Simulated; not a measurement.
# Ag4Cd4, a composed functional: a self-consistent calculation at fixed positions

Program: an electronic-structure code (development build), plane waves with its own PAW datasets. The cell is strained, with displaced atoms. It was generated, and needn't be a real material.

## Input

Lengths are in Å, energies in eV and positions fractional. Keys for the starting density, mixing and convergence are left out.

```yaml
crystal:
  lattice:
    - [3.173305, 0.058882, -3.321479]
    - [0.076263, 6.642279, -0.0415]
    - [3.365676, 0.017382, 3.51385]
  atoms:
    - { symbol: Ag, position: [0.000814, 0.007347, 0.002444] }
    - { symbol: Ag, position: [0.993825, 0.496956, 0.017291] }
    - { symbol: Ag, position: [0.490195, 0.003891, 0.507115] }
    - { symbol: Ag, position: [0.496378, 0.482163, 0.510021] }
    - { symbol: Cd, position: [0.000474, 0.258734, 0.50101] }
    - { symbol: Cd, position: [0.996463, 0.750519, 0.51772] }
    - { symbol: Cd, position: [0.485812, 0.247993, 0.993049] }
    - { symbol: Cd, position: [0.486072, 0.763995, 0.988308] }
kpoints:
  mp_grid: { grid: [4, 3, 4], shift: [0.0, 0.0, 0.0] }
magnetization:
  spin_polarized: false
scf:
  occupations: { method: fermi_dirac }
  lower_state_search: "off"
hamiltonian:
  pseudopotentials: { kind: paw }
  xc: { exchange: { b88: 0.39, slater: 0.61 }, correlation: lyp }
basis:
  ecutwfc: 420
```

## Result

- Free energy: -62493.5635 eV per cell, -7811.6954 eV per atom (its zero depends on the PAW datasets)
- Energy extrapolated to zero smearing: -62493.5245 eV per cell
- Valence electrons: 156
- k-points at the start of the run: 26
- Spin: not polarised

Electrons near each atom are the smooth valence density's integral over a sphere (radii in Å: Ag 1.40, Cd 1.40). The spheres may overlap, only waves up to 11 Å⁻¹ are summed, and the values aren't ionic charges.

| Atom | Electrons |
|---|---|
| Ag 1 | 18.11 |
| Ag 2 | 18.09 |
| Ag 3 | 18.11 |
| Ag 4 | 18.11 |
| Cd 5 | 18.85 |
| Cd 6 | 18.78 |
| Cd 7 | 18.84 |
| Cd 8 | 18.79 |

Long-wave Fourier components of the smooth valence density, as its integral over the cell times exp(-iG·r), in electrons:

| h k l | d, Å | Re | Im |
|---|---|---|---|
| 0 1 0 | 6.641 | 0.97 | -3.53 |
| 0 0 1 | 4.861 | -0.01 | 3.70 |
| 1 0 0 | 4.588 | 0.15 | -3.41 |
| 0 1 1 | 3.938 | 0.32 | 2.26 |
| 0 1 -1 | 3.907 | 4.35 | -0.19 |
| 1 1 0 | 3.821 | -2.87 | -0.23 |
| 1 -1 0 | 3.730 | -1.91 | -2.43 |
| 1 0 -1 | 3.413 | -3.40 | 1.94 |
| 0 2 0 | 3.320 | -3.39 | 5.44 |
| 1 0 1 | 3.265 | -2.97 | -4.29 |
| 1 1 -1 | 3.052 | 1.05 | -3.94 |
| 1 -1 -1 | 3.019 | -2.01 | 0.91 |
| 1 1 1 | 2.958 | -1.31 | -1.27 |
| 1 -1 1 | 2.903 | 0.24 | 3.44 |

This state isn't known to be the ground state.
